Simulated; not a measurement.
# Sr2S6Na2, r2SCAN: a self-consistent calculation at fixed positions

Program: an electronic-structure code (development build), plane waves with its own PAW datasets. The cell is a slab in vacuum. It was generated, and needn't be a real material.

## Input

Lengths are in Å, energies in eV and positions fractional. Keys for the starting density, mixing and convergence are left out.

```yaml
crystal:
  lattice:
    - [6.468572, 0.0, 0.0]
    - [0.093802, 6.447991, 0.0]
    - [0.0, 0.0, 21.7157373]
  atoms:
    - { symbol: Sr, position: [0.79205, 0.529624, 0.6085788] }
    - { symbol: Sr, position: [0.791712, 0.507891, 0.43762799] }
    - { symbol: S, position: [0.529528, 0.244317, 0.39306984] }
    - { symbol: S, position: [0.037574, 0.233437, 0.39675497] }
    - { symbol: S, position: [0.784568, 0.262237, 0.5178818] }
    - { symbol: S, position: [0.79054, 0.769408, 0.52524417] }
    - { symbol: S, position: [0.041014, 0.764236, 0.3914212] }
    - { symbol: S, position: [0.528136, 0.768246, 0.39183277] }
    - { symbol: Na, position: [0.290692, 0.030028, 0.52168859] }
    - { symbol: Na, position: [0.317263, 0.528713, 0.52222575] }
kpoints:
  mp_grid: { grid: [3, 3, 1], shift: [0.0, 0.0, 0.0] }
magnetization:
  spin_polarized: false
scf:
  occupations: { method: gaussian, width: 0.23 }
  lower_state_search: "off"
hamiltonian:
  pseudopotentials: { kind: paw }
  xc: r2scan
efield:
  axis: 3
  dipole_correction: true
basis:
  ecutwfc: 500
```

## Result

- Free energy: -15518.3493 eV per cell, -1551.8349 eV per atom (its zero depends on the PAW datasets)
- Energy extrapolated to zero smearing: -15518.2006 eV per cell
- Valence electrons: 74
- k-points at the start of the run: 5
- Spin: not polarised

Electrons near each atom are the smooth valence density's integral over a sphere (radii in Å: Sr 1.40, S 1.32, Na 1.40). The spheres may overlap, only waves up to 11 Å⁻¹ are summed, and the values aren't ionic charges.

| Atom | Electrons |
|---|---|
| Sr 1 | 8.29 |
| Sr 2 | 8.67 |
| S 3 | 4.91 |
| S 4 | 4.94 |
| S 5 | 5.33 |
| S 6 | 5.37 |
| S 7 | 4.93 |
| S 8 | 4.92 |
| Na 9 | 8.07 |
| Na 10 | 8.13 |

Long-wave Fourier components of the smooth valence density, as its integral over the cell times exp(-iG·r), in electrons:

| h k l | d, Å | Re | Im |
|---|---|---|---|
| 0 0 1 | 21.716 | -64.6 | -8.46 |
| 0 0 2 | 10.858 | 41.3 | 11.9 |
| 0 0 3 | 7.239 | -15.6 | -8.21 |
| 1 0 0 | 6.468 | 1.12 | 9.95 |
| 0 1 0 | 6.448 | -13.9 | 1.76 |
| 1 0 1 | 6.199 | -2.15 | -7.33 |
| 1 0 -1 | 6.199 | 1.00 | -7.90 |
| 0 1 1 | 6.181 | 11.0 | -4.04 |
| 0 1 -1 | 6.181 | 12.6 | 1.56 |
| 1 0 2 | 5.557 | 0.40 | 1.74 |
| 1 0 -2 | 5.557 | -2.04 | 1.64 |
| 0 1 2 | 5.544 | -5.05 | 3.32 |
| 0 1 -2 | 5.544 | -7.88 | -3.31 |
| 0 0 4 | 5.429 | -1.74 | -0.57 |

This state isn't known to be the ground state.
